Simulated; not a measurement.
# S4NbTaK2, r2SCAN: a self-consistent calculation at fixed positions

Program: an electronic-structure code (development build), plane waves with its own PAW datasets. The cell is a crystal's, with a point defect. It was generated, and needn't be a real material.

## Input

Lengths are in Å, energies in eV and positions fractional. Keys for the starting density, mixing and convergence are left out.

```yaml
crystal:
  lattice:
    - [1.833616, 3.14524, 0.010619]
    - [-1.804521, 3.128442, 0.005943]
    - [0.020168, 0.041247, 15.613392]
  atoms:
    - { symbol: S, position: [0.329772, 0.35331, 0.142088] }
    - { symbol: S, position: [0.611557, 0.793633, 0.645983] }
    - { symbol: S, position: [0.39625, 0.290478, 0.364682] }
    - { symbol: S, position: [0.709231, 0.689126, 0.857667] }
    - { symbol: Nb, position: [0.043566, 0.94623, 0.259713] }
    - { symbol: Ta, position: [0.015119, 0.037499, 0.745703] }
    - { symbol: K, position: [0.050983, 0.949432, 0.997938] }
    - { symbol: K, position: [0.060523, 0.899361, 0.505492] }
kpoints:
  mp_grid: { grid: [6, 6, 2], shift: [0.5, 0.5, 0.5] }
magnetization:
  spin_polarized: false
scf:
  occupations: { method: fermi_dirac }
  lower_state_search: "off"
hamiltonian:
  pseudopotentials: { kind: paw }
  xc: r2scan
basis:
  ecutwfc: 500
```

## Result

- Free energy: -21224.9061 eV per cell, -2653.1133 eV per atom (its zero depends on the PAW datasets)
- Energy extrapolated to zero smearing: -21224.9040 eV per cell
- Valence electrons: 68
- k-points at the start of the run: 36
- Spin: not polarised

Electrons near each atom are the smooth valence density's integral over a sphere (radii in Å: S 1.32, Nb 1.40, Ta 1.40, K 1.40). The spheres may overlap, only waves up to 11 Å⁻¹ are summed, and the values aren't ionic charges.

| Atom | Electrons |
|---|---|
| S 1 | 5.29 |
| S 2 | 5.47 |
| S 3 | 5.38 |
| S 4 | 5.35 |
| Nb 5 | 10.93 |
| Ta 6 | 10.87 |
| K 7 | 7.91 |
| K 8 | 7.93 |

Long-wave Fourier components of the smooth valence density, as its integral over the cell times exp(-iG·r), in electrons:

| h k l | d, Å | Re | Im |
|---|---|---|---|
| 0 0 1 | 15.613 | -1.18 | 0.66 |
| 0 0 2 | 7.807 | -11.5 | 0.58 |
| 0 0 3 | 5.204 | 2.47 | 0.10 |
| 0 0 4 | 3.903 | 14.8 | -0.76 |
| 1 0 0 | 3.160 | 17.0 | -5.83 |
| 1 1 0 | 3.137 | 16.9 | 1.47 |
| 0 1 0 | 3.135 | 19.7 | 5.87 |
| 0 0 5 | 3.123 | -2.74 | 1.02 |
| 1 0 1 | 3.100 | -6.76 | 1.33 |
| 1 0 -1 | 3.094 | 8.80 | -0.11 |
| 1 1 1 | 3.078 | 8.46 | -3.62 |
| 0 1 1 | 3.074 | -5.62 | 0.70 |
| 0 1 -1 | 3.073 | 2.51 | -3.05 |
| 1 1 -1 | 3.072 | -9.28 | 0.68 |

This state isn't known to be the ground state.
